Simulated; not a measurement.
# Br12Te2K4, LDA: a self-consistent calculation at fixed positions

Program: an electronic-structure code (development build), plane waves with its own PAW datasets. The cell is strained, with displaced atoms. It was generated, and needn't be a real material.

## Input

Lengths are in Å, energies in eV and positions fractional. Keys for the starting density, mixing and convergence are left out.

```yaml
crystal:
  lattice:
    - [-5.614749, 0.014266, 5.755631]
    - [5.291852, 0.222, 5.432734]
    - [0.207734, 10.727033, 0.236266]
  atoms:
    - { symbol: Br, position: [0.255845, 0.72532, 0.503381] }
    - { symbol: Br, position: [0.740654, 0.259627, 0.997193] }
    - { symbol: Br, position: [0.988557, 0.999035, 0.258622] }
    - { symbol: Br, position: [0.513455, 0.494016, 0.751952] }
    - { symbol: Br, position: [0.261762, 0.74209, 0.005152] }
    - { symbol: Br, position: [0.738524, 0.247636, 0.50575] }
    - { symbol: Br, position: [0.987398, 0.008198, 0.747402] }
    - { symbol: Br, position: [0.482527, 0.502743, 0.252568] }
    - { symbol: Br, position: [0.220314, 0.248889, 0.990882] }
    - { symbol: Br, position: [0.750957, 0.754437, 0.499056] }
    - { symbol: Br, position: [0.242082, 0.265996, 0.500349] }
    - { symbol: Br, position: [0.765683, 0.743701, 0.998953] }
    - { symbol: Te, position: [0.98411, 0.998005, 0.996214] }
    - { symbol: Te, position: [0.479184, 0.48074, 0.505779] }
    - { symbol: K, position: [0.012447, 0.495677, 0.241838] }
    - { symbol: K, position: [0.512454, 0.00722, 0.74474] }
    - { symbol: K, position: [0.99068, 0.484238, 0.746684] }
    - { symbol: K, position: [0.510199, 0.017796, 0.24813] }
kpoints:
  mp_grid: { grid: [3, 3, 2], shift: [0.5, 0.5, 0.5] }
magnetization:
  spin_polarized: false
scf:
  occupations: { method: fermi_dirac, width: 0.0734 }
  lower_state_search: "off"
hamiltonian:
  pseudopotentials: { kind: paw }
  xc: lda
basis:
  ecutwfc: 420
```

## Result

- Free energy: -51982.1169 eV per cell, -2887.8954 eV per atom (its zero depends on the PAW datasets)
- Energy extrapolated to zero smearing: -51982.1169 eV per cell
- Valence electrons: 152
- k-points at the start of the run: 9
- Spin: not polarised

Electrons near each atom are the smooth valence density's integral over a sphere (radii in Å: Br 1.40, Te 1.40, K 1.40). The spheres may overlap, only waves up to 11 Å⁻¹ are summed, and the values aren't ionic charges.

| Atom | Electrons |
|---|---|
| Br 1 | 6.07 |
| Br 2 | 5.99 |
| Br 3 | 5.99 |
| Br 4 | 6.02 |
| Br 5 | 5.96 |
| Br 6 | 6.03 |
| Br 7 | 6.01 |
| Br 8 | 6.02 |
| Br 9 | 6.01 |
| Br 10 | 5.97 |
| Br 11 | 6.06 |
| Br 12 | 6.03 |
| Te 13 | 13.82 |
| Te 14 | 13.93 |
| K 15 | 7.76 |
| K 16 | 7.76 |
| K 17 | 7.76 |
| K 18 | 7.76 |

Long-wave Fourier components of the smooth valence density, as its integral over the cell times exp(-iG·r), in electrons:

| h k l | d, Å | Re | Im |
|---|---|---|---|
| 0 0 1 | 10.713 | -0.42 | 1.56 |
| 1 0 0 | 8.038 | 0.70 | 1.50 |
| 0 1 0 | 7.572 | -2.11 | -4.10 |
| 1 0 1 | 6.437 | 26.1 | 2.78 |
| 1 0 -1 | 6.422 | 30.8 | 3.02 |
| 0 1 1 | 6.361 | 28.4 | 1.62 |
| 0 1 -1 | 6.020 | 25.0 | 1.88 |
| 1 1 0 | 5.583 | 19.1 | 7.69 |
| 1 -1 0 | 5.443 | 18.8 | 5.19 |
| 0 0 2 | 5.357 | 18.8 | -1.32 |
| 1 1 1 | 5.044 | 2.74 | -3.40 |
| 1 -1 -1 | 4.934 | -1.42 | -1.08 |
| 1 1 -1 | 4.862 | -2.55 | -4.62 |
| 1 -1 1 | 4.776 | 0.11 | 0.37 |

This state isn't known to be the ground state.
